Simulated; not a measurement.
# AgNLi, r2SCAN: a self-consistent calculation at fixed positions

Program: an electronic-structure code (development build), plane waves with its own PAW datasets. The cell is a known structure type with other elements put in, at an estimated volume. It was generated, and needn't be a real material.

## Input

Lengths are in Å, energies in eV and positions fractional. Keys for the starting density, mixing and convergence are left out.

```yaml
crystal:
  lattice:
    - [2.06687, 3.57992, 0.0]
    - [-2.06687, 3.57992, 0.0]
    - [0.0, 0.0, 3.893944]
  atoms:
    - { symbol: Ag, position: [0.6667, 0.6666, 0.0] }
    - { symbol: "N", position: [0.6667, 0.6666, 0.5] }
    - { symbol: Li, position: [0.0, 0.0, 0.5] }
kpoints:
  mp_grid: { grid: [5, 5, 5], shift: [0.0, 0.0, 0.5] }
magnetization:
  spin_polarized: false
scf:
  occupations: { method: fermi_dirac }
  lower_state_search: "off"
hamiltonian:
  pseudopotentials: { kind: paw }
  xc: r2scan
basis:
  ecutwfc: 500
```

## Result

- Free energy: -8192.1949 eV per cell, -2730.7316 eV per atom (its zero depends on the PAW datasets)
- Energy extrapolated to zero smearing: -8192.1682 eV per cell
- Valence electrons: 27
- k-points at the start of the run: 27
- Spin: not polarised

Electrons near each atom are the smooth valence density's integral over a sphere (radii in Å: Ag 1.40, N 1.02, Li 1.40). The spheres may overlap, only waves up to 11 Å⁻¹ are summed, and the values aren't ionic charges.

| Atom | Electrons |
|---|---|
| Ag 1 | 18.41 |
| N 2 | 4.75 |
| Li 3 | 2.50 |

Long-wave Fourier components of the smooth valence density, as its integral over the cell times exp(-iG·r), in electrons:

| h k l | d, Å | Re | Im |
|---|---|---|---|
| 0 0 1 | 3.894 | 8.50 | 0.00 |
| 0 1 0 | 3.580 | -7.01 | 15.5 |
| 1 1 0 | 3.580 | -7.00 | -15.5 |
| 1 0 0 | 3.580 | -7.00 | 15.5 |
| 0 1 1 | 2.635 | -5.89 | 7.23 |
| 0 1 -1 | 2.635 | -5.89 | 7.23 |
| 1 0 1 | 2.635 | -5.89 | 7.24 |
| 1 0 -1 | 2.635 | -5.89 | 7.24 |
| 1 1 1 | 2.635 | -5.89 | -7.24 |
| 1 1 -1 | 2.635 | -5.89 | -7.24 |
| 1 2 0 | 2.067 | 12.2 | 0.01 |
| 1 -1 0 | 2.067 | 12.2 | -0.01 |
| 2 1 0 | 2.067 | 12.2 | 0.00 |
| 0 0 2 | 1.947 | 11.5 | 0.00 |

This state isn't known to be the ground state.
